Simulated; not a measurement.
# Nd2F2S2CeH2, a composed functional: a self-consistent calculation at fixed positions

Program: an electronic-structure code (development build), plane waves with its own PAW datasets. The cell is a stack of two films. It was generated, and needn't be a real material.

## Input

Lengths are in Å, energies in eV and positions fractional. Keys for the starting density, mixing and convergence are left out.

```yaml
crystal:
  lattice:
    - [3.96878, 0.010172, -0.000332]
    - [-0.010172, -3.91253, 0.005976]
    - [-0.00088, -0.015816, 10.50457]
  atoms:
    - { symbol: Nd, position: [0.988308, 0.054858, 0.479444], spin: 3.0 }
    - { symbol: Nd, position: [0.468051, 0.513785, 0.179577], spin: 3.0 }
    - { symbol: F, position: [0.986841, 0.568927, 0.337897] }
    - { symbol: F, position: [0.493824, 0.080503, 0.332375] }
    - { symbol: S, position: [0.957223, 0.05951, 0.117237] }
    - { symbol: S, position: [0.471337, 0.60157, 0.567694] }
    - { symbol: Ce, position: [0.772733, 0.558822, 0.769069], spin: 1.0 }
    - { symbol: H, position: [0.26335, 0.525194, 0.896756] }
    - { symbol: H, position: [0.743062, 0.009751, 0.887564] }
kpoints:
  mp_grid: { grid: [5, 5, 2], shift: [0.5, 0.0, 0.5] }
magnetization:
  spin_polarized: true
scf:
  occupations: { method: gaussian, width: 0.0115 }
hamiltonian:
  pseudopotentials: { kind: paw }
  xc:
    exchange: { pbe: { weight: 1.0, kappa: 0.887, mu: 0.1637 } }
    correlation: { pbe: { weight: 1.0, beta: 0.0469 } }
basis:
  ecutwfc: 420
```

## Result

- Free energy: -24531.6476 eV per cell, -2725.7386 eV per atom (its zero depends on the PAW datasets)
- Energy extrapolated to zero smearing: -24531.6473 eV per cell
- Valence electrons: 68
- k-points at the start of the run: 25
- Spin: collinear
- Total spin moment of the cell: about 8.0 μB

Electrons near each atom are the smooth valence density's integral over a sphere (radii in Å: Nd 1.40, F 0.96, S 1.32, Ce 1.40, H 0.66). The spheres may overlap, only waves up to 11 Å⁻¹ are summed, and the values aren't ionic charges. The spin moments are the program's own, from other spheres that don't overlap.

| Atom | Electrons | Spin moment, μB |
|---|---|---|
| Nd 1 | 11.57 | 3.27 |
| Nd 2 | 11.49 | 3.02 |
| F 3 | 6.71 | -0.01 |
| F 4 | 6.72 | -0.01 |
| S 5 | 5.37 | -0.09 |
| S 6 | 5.55 | -0.03 |
| Ce 7 | 9.40 | 0.78 |
| H 8 | 0.61 | -0.01 |
| H 9 | 0.62 | -0.02 |

Long-wave Fourier components of the smooth valence density, as its integral over the cell times exp(-iG·r), in electrons:

| h k l | d, Å | Re | Im |
|---|---|---|---|
| 0 0 1 | 10.505 | -12.3 | -14.6 |
| 0 0 2 | 5.252 | -6.95 | 1.59 |
| 1 0 0 | 3.969 | 0.99 | 6.10 |
| 0 1 0 | 3.913 | -6.10 | 0.69 |
| 1 0 -1 | 3.713 | 0.45 | -2.81 |
| 1 0 1 | 3.712 | -12.3 | 3.70 |
| 0 1 1 | 3.670 | -10.5 | -2.05 |
| 0 1 -1 | 3.663 | -2.28 | 3.14 |
| 0 0 3 | 3.502 | -8.98 | -4.75 |
| 1 0 -2 | 3.167 | 11.3 | -10.7 |
| 1 0 2 | 3.166 | 7.11 | 2.67 |
| 0 1 2 | 3.142 | 14.8 | 1.74 |
| 0 1 -2 | 3.133 | 12.6 | -7.75 |
| 1 -1 0 | 2.793 | 6.41 | -0.53 |

This state isn't known to be the ground state. An open f shell has many self-consistent states, and a run often ends in a higher one.
